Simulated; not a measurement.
# Nb4Pt3GeSi4, r2SCAN: a self-consistent calculation at fixed positions

Program: an electronic-structure code (development build), plane waves with its own PAW datasets. The cell is a crystal's, with a point defect. It was generated, and needn't be a real material.

## Input

Lengths are in Å, energies in eV and positions fractional. Keys for the starting density, mixing and convergence are left out.

```yaml
crystal:
  lattice:
    - [6.307919, -0.013824, -0.002741]
    - [-0.00823, 3.795801, 0.002917]
    - [-0.003145, 0.005622, 7.279416]
  atoms:
    - { symbol: Nb, position: [0.986265, 0.217926, 0.160964] }
    - { symbol: Nb, position: [0.479014, 0.714084, 0.685756] }
    - { symbol: Nb, position: [0.559093, 0.289372, 0.332286] }
    - { symbol: Nb, position: [0.92261, 0.769003, 0.844851] }
    - { symbol: Pt, position: [0.132571, 0.270945, 0.546538] }
    - { symbol: Pt, position: [0.359997, 0.735395, 0.047095] }
    - { symbol: Ge, position: [0.660542, 0.271655, 0.961267] }
    - { symbol: Pt, position: [0.860234, 0.794978, 0.407731] }
    - { symbol: Si, position: [0.778222, 0.263958, 0.622095] }
    - { symbol: Si, position: [0.724473, 0.814382, 0.130721] }
    - { symbol: Si, position: [0.273442, 0.310662, 0.869404] }
    - { symbol: Si, position: [0.252492, 0.693774, 0.380904] }
kpoints:
  mp_grid: { grid: [3, 5, 3], shift: [0.0, 0.0, 0.5] }
magnetization:
  spin_polarized: false
scf:
  occupations: { method: fermi_dirac, width: 0.1266 }
  lower_state_search: "off"
hamiltonian:
  pseudopotentials: { kind: paw }
  xc: r2scan
basis:
  ecutwfc: 500
```

## Result

- Free energy: -62726.3647 eV per cell, -5227.1971 eV per atom (its zero depends on the PAW datasets)
- Energy extrapolated to zero smearing: -62726.2152 eV per cell
- Valence electrons: 136
- k-points at the start of the run: 23
- Spin: not polarised

Electrons near each atom are the smooth valence density's integral over a sphere (radii in Å: Nb 1.40, Pt 1.40, Ge 1.40, Si 1.40). The spheres may overlap, only waves up to 11 Å⁻¹ are summed, and the values aren't ionic charges.

| Atom | Electrons |
|---|---|
| Nb 1 | 11.70 |
| Nb 2 | 11.49 |
| Nb 3 | 11.61 |
| Nb 4 | 11.58 |
| Pt 5 | 17.54 |
| Pt 6 | 17.55 |
| Ge 7 | 13.80 |
| Pt 8 | 17.66 |
| Si 9 | 4.19 |
| Si 10 | 5.01 |
| Si 11 | 4.26 |
| Si 12 | 4.23 |

Long-wave Fourier components of the smooth valence density, as its integral over the cell times exp(-iG·r), in electrons:

| h k l | d, Å | Re | Im |
|---|---|---|---|
| 0 0 1 | 7.279 | 0.89 | -5.53 |
| 1 0 0 | 6.308 | 3.08 | 7.58 |
| 1 0 -1 | 4.769 | -19.4 | 4.63 |
| 1 0 1 | 4.765 | -9.40 | -1.08 |
| 0 1 0 | 3.796 | -2.83 | 1.83 |
| 0 0 2 | 3.640 | 19.1 | 3.88 |
| 0 1 1 | 3.368 | -6.60 | 1.00 |
| 0 1 -1 | 3.364 | 6.20 | 7.86 |
| 1 -1 0 | 3.259 | 7.06 | 9.12 |
| 1 1 0 | 3.246 | 9.25 | 0.79 |
| 2 0 0 | 3.154 | 8.66 | 6.77 |
| 1 0 -2 | 3.154 | 23.5 | -8.27 |
| 1 0 2 | 3.151 | -20.5 | -3.09 |
| 1 -1 -1 | 2.976 | -21.5 | -2.61 |

This state isn't known to be the ground state.
